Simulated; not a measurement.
# O16S4Cd4, PBEsol: a self-consistent calculation at fixed positions

Program: an electronic-structure code (development build), plane waves with its own PAW datasets. The cell is strained, with displaced atoms. It was generated, and needn't be a real material.

## Input

Lengths are in Å, energies in eV and positions fractional. Keys for the starting density, mixing and convergence are left out.

```yaml
crystal:
  lattice:
    - [4.525192, -0.006488, -6.448706]
    - [-0.009785, 4.847278, -0.002342]
    - [4.875328, -0.012996, 6.699553]
  atoms:
    - { symbol: O, position: [0.177693, 0.670629, 0.164009] }
    - { symbol: O, position: [0.697201, 0.665747, 0.680855] }
    - { symbol: O, position: [0.07162, 0.149828, 0.576283] }
    - { symbol: O, position: [0.569156, 0.210046, 0.063623] }
    - { symbol: S, position: [0.333386, 0.695127, 0.339135] }
    - { symbol: S, position: [0.827411, 0.726408, 0.831859] }
    - { symbol: S, position: [0.424132, 0.244867, 0.929943] }
    - { symbol: S, position: [0.909352, 0.229294, 0.417656] }
    - { symbol: O, position: [0.356613, 0.046989, 0.352522] }
    - { symbol: O, position: [0.836905, 0.054828, 0.854829] }
    - { symbol: O, position: [0.389525, 0.545862, 0.900381] }
    - { symbol: O, position: [0.926056, 0.53936, 0.410515] }
    - { symbol: Cd, position: [0.082264, 0.267135, 0.073491] }
    - { symbol: Cd, position: [0.57161, 0.286835, 0.579409] }
    - { symbol: Cd, position: [0.17186, 0.740689, 0.668146] }
    - { symbol: Cd, position: [0.669253, 0.765104, 0.181211] }
    - { symbol: O, position: [0.328223, 0.614102, 0.517564] }
    - { symbol: O, position: [0.822482, 0.604501, 0.998123] }
    - { symbol: O, position: [0.494505, 0.587276, 0.308463] }
    - { symbol: O, position: [0.988877, 0.602001, 0.811987] }
    - { symbol: O, position: [0.258259, 0.114181, 0.942015] }
    - { symbol: O, position: [0.742149, 0.093767, 0.424646] }
    - { symbol: O, position: [0.439558, 0.110942, 0.758393] }
    - { symbol: O, position: [0.924791, 0.122032, 0.256652] }
kpoints:
  mp_grid: { grid: [3, 4, 3], shift: [0.5, 0.5, 0.0] }
magnetization:
  spin_polarized: false
scf:
  occupations: { method: fermi_dirac }
  lower_state_search: "off"
hamiltonian:
  pseudopotentials: { kind: paw }
  xc: pbesol
basis:
  ecutwfc: 420
```

## Result

- Free energy: -45238.5115 eV per cell, -1884.9380 eV per atom (its zero depends on the PAW datasets)
- Energy extrapolated to zero smearing: -45238.5115 eV per cell
- Valence electrons: 200
- k-points at the start of the run: 18
- Spin: not polarised

Electrons near each atom are the smooth valence density's integral over a sphere (radii in Å: O 0.95, S 1.32, Cd 1.40). The spheres may overlap, only waves up to 11 Å⁻¹ are summed, and the values aren't ionic charges.

| Atom | Electrons |
|---|---|
| O 1 | 5.76 |
| O 2 | 6.12 |
| O 3 | 5.81 |
| O 4 | 6.16 |
| S 5 | 8.61 |
| S 6 | 10.17 |
| S 7 | 10.48 |
| S 8 | 9.64 |
| O 9 | 5.62 |
| O 10 | 5.74 |
| O 11 | 5.90 |
| O 12 | 5.84 |
| Cd 13 | 18.61 |
| Cd 14 | 18.63 |
| Cd 15 | 18.64 |
| Cd 16 | 18.46 |
| O 17 | 5.83 |
| O 18 | 5.86 |
| O 19 | 5.94 |
| O 20 | 5.96 |
| O 21 | 5.94 |
| O 22 | 5.90 |
| O 23 | 5.77 |
| O 24 | 5.93 |

Long-wave Fourier components of the smooth valence density, as the integral over the cell of the density times exp(-iG·r), in electrons:

| h k l | d, Å | Re | Im |
|---|---|---|---|
| 0 0 1 | 7.839 | 0.07 | 0.87 |
| 1 0 0 | 7.453 | -1.40 | -0.54 |
| 1 0 -1 | 6.567 | -0.42 | -1.75 |
| 0 1 0 | 4.847 | -7.72 | -1.62 |
| 1 0 1 | 4.695 | 25.5 | 0.46 |
| 0 1 -1 | 4.130 | 1.80 | -0.01 |
| 0 1 1 | 4.116 | 0.03 | -6.06 |
| 1 -1 0 | 4.069 | 0.99 | 0.55 |
| 1 1 0 | 4.058 | 0.65 | 4.37 |
| 1 0 -2 | 4.051 | 5.55 | -4.39 |
| 0 0 2 | 3.920 | 1.47 | -21.7 |
| 1 1 -1 | 3.901 | -10.1 | -25.4 |
| 1 -1 -1 | 3.898 | -12.0 | 26.1 |
| 2 0 -1 | 3.889 | -1.05 | 0.87 |

This state isn't known to be the ground state.
